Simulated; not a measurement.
# GdSi2Os2, r2SCAN: a self-consistent calculation at fixed positions

Program: an electronic-structure code (development build), plane waves with its own PAW datasets. The cell is a known structure type with other elements put in, then strained and with its atoms displaced. It was generated, and needn't be a real material.

## Input

Lengths are in Å, energies in eV and positions fractional. Keys for the starting density, mixing and convergence are left out.

```yaml
crystal:
  lattice:
    - [0.03482, 4.252546, 0.025894]
    - [4.173424, 0.03482, -0.084049]
    - [2.203955, 2.112926, -4.92941]
  atoms:
    - { symbol: Gd, position: [0.983328, 0.971779, 0.994726] }
    - { symbol: Si, position: [0.379765, 0.346332, 0.253342] }
    - { symbol: Si, position: [0.635572, 0.617123, 0.74304] }
    - { symbol: Os, position: [0.765018, 0.255092, 0.489416] }
    - { symbol: Os, position: [0.258289, 0.746883, 0.491602] }
kpoints:
  mp_grid: { grid: [5, 5, 4], shift: [0.0, 0.5, 0.0] }
magnetization:
  spin_polarized: false
scf:
  occupations: { method: fermi_dirac }
  lower_state_search: standard
hamiltonian:
  pseudopotentials: { kind: paw }
  xc: r2scan
basis:
  ecutwfc: 500
```

## Result

- Free energy: -33415.0831 eV per cell, -6683.0166 eV per atom (its zero depends on the PAW datasets)
- Energy extrapolated to zero smearing: -33414.9834 eV per cell
- Valence electrons: 58
- k-points at the start of the run: 51
- Spin: not polarised

Electrons near each atom are the smooth valence density's integral over a sphere (radii in Å: Gd 1.40, Si 1.40, Os 1.40). The spheres may overlap, only waves up to 11 Å⁻¹ are summed, and the values aren't ionic charges.

| Atom | Electrons |
|---|---|
| Gd 1 | 15.83 |
| Si 2 | 4.08 |
| Si 3 | 3.93 |
| Os 4 | 15.08 |
| Os 5 | 15.10 |

Long-wave Fourier components of the smooth valence density, as its integral over the cell times exp(-iG·r), in electrons:

| h k l | d, Å | Re | Im |
|---|---|---|---|
| 0 0 1 | 4.897 | -11.6 | -1.07 |
| 1 0 0 | 3.919 | 10.5 | 1.44 |
| 0 1 1 | 3.894 | 10.1 | 2.34 |
| 1 0 1 | 3.882 | 9.60 | 1.86 |
| 0 1 0 | 3.782 | 9.34 | 1.94 |
| 1 1 1 | 3.003 | -6.10 | 3.85 |
| 1 -1 0 | 2.952 | -5.53 | 0.08 |
| 0 1 2 | 2.623 | 9.79 | 2.36 |
| 1 0 -1 | 2.606 | 9.77 | 0.65 |
| 1 1 2 | 2.583 | 23.9 | 3.70 |
| 1 0 2 | 2.574 | 10.0 | 1.53 |
| 1 -1 -1 | 2.572 | 24.1 | -2.86 |
| 1 1 0 | 2.537 | 23.3 | 1.28 |
| 0 1 -1 | 2.521 | 10.2 | 1.34 |

This state isn't known to be the ground state.
